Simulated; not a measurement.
# O8Ta2H2, PBE: a self-consistent calculation at fixed positions

Program: an electronic-structure code (development build), plane waves with its own PAW datasets. The cell is a known structure type with other elements put in, at an estimated volume. It was generated, and needn't be a real material.

## Input

Lengths are in Å, energies in eV and positions fractional. Keys for the starting density, mixing and convergence are left out.

```yaml
crystal:
  lattice:
    - [-3.10779, 3.10779, 2.744139]
    - [3.10779, -3.10779, 2.744139]
    - [3.10779, 3.10779, -2.744139]
  atoms:
    - { symbol: O, position: [0.49, 0.32, 0.17] }
    - { symbol: O, position: [0.07, 0.4, 0.33] }
    - { symbol: O, position: [0.15, 0.32, 0.83] }
    - { symbol: O, position: [0.07, 0.74, 0.67] }
    - { symbol: O, position: [0.26, 0.93, 0.33] }
    - { symbol: O, position: [0.68, 0.51, 0.83] }
    - { symbol: O, position: [0.6, 0.93, 0.67] }
    - { symbol: O, position: [0.68, 0.85, 0.17] }
    - { symbol: Ta, position: [0.0, 0.0, 0.0] }
    - { symbol: Ta, position: [0.75, 0.25, 0.5] }
    - { symbol: H, position: [0.5, 0.5, 0.0] }
    - { symbol: H, position: [0.25, 0.75, 0.5] }
kpoints:
  mp_grid: { grid: [5, 5, 4], shift: [0.0, 0.0, 0.0] }
magnetization:
  spin_polarized: false
scf:
  occupations: { method: fermi_dirac }
  lower_state_search: "off"
hamiltonian:
  pseudopotentials: { kind: paw }
  xc: pbe
basis:
  ecutwfc: 420
```

## Result

- Free energy: -24429.8812 eV per cell, -2035.8234 eV per atom (its zero depends on the PAW datasets)
- Energy extrapolated to zero smearing: -24429.7225 eV per cell
- Valence electrons: 76
- k-points at the start of the run: 33
- Spin: not polarised

Electrons near each atom are the smooth valence density's integral over a sphere (radii in Å: O 0.95, Ta 1.40, H 0.66). The spheres may overlap, only waves up to 11 Å⁻¹ are summed, and the values aren't ionic charges.

| Atom | Electrons |
|---|---|
| O 1 | 5.64 |
| O 2 | 5.64 |
| O 3 | 5.64 |
| O 4 | 5.64 |
| O 5 | 5.64 |
| O 6 | 5.64 |
| O 7 | 5.64 |
| O 8 | 5.64 |
| Ta 9 | 11.75 |
| Ta 10 | 11.75 |
| H 11 | 0.58 |
| H 12 | 0.58 |

Long-wave Fourier components of the smooth valence density, as its integral over the cell times exp(-iG·r), in electrons:

| h k l | d, Å | Re | Im |
|---|---|---|---|
| 0 1 0 | 4.114 | 6.20 | -6.20 |
| 0 1 -1 | 4.114 | 6.20 | 6.20 |
| 1 0 0 | 4.114 | 6.20 | 6.20 |
| 1 0 -1 | 4.114 | 6.20 | -6.20 |
| 1 -1 1 | 3.108 | 22.6 | 0.00 |
| 1 -1 -1 | 3.108 | 22.6 | 0.00 |
| 2 -1 -1 | 2.480 | -2.14 | -2.14 |
| 0 1 1 | 2.480 | -2.14 | -2.14 |
| 0 1 -2 | 2.480 | -2.14 | 2.14 |
| 1 0 1 | 2.480 | -2.14 | 2.14 |
| 1 0 -2 | 2.480 | -2.14 | -2.14 |
| 1 -2 0 | 2.480 | -2.14 | 2.14 |
| 1 -2 1 | 2.480 | -2.14 | -2.14 |
| 2 -1 0 | 2.480 | -2.14 | 2.14 |

This state isn't known to be the ground state.
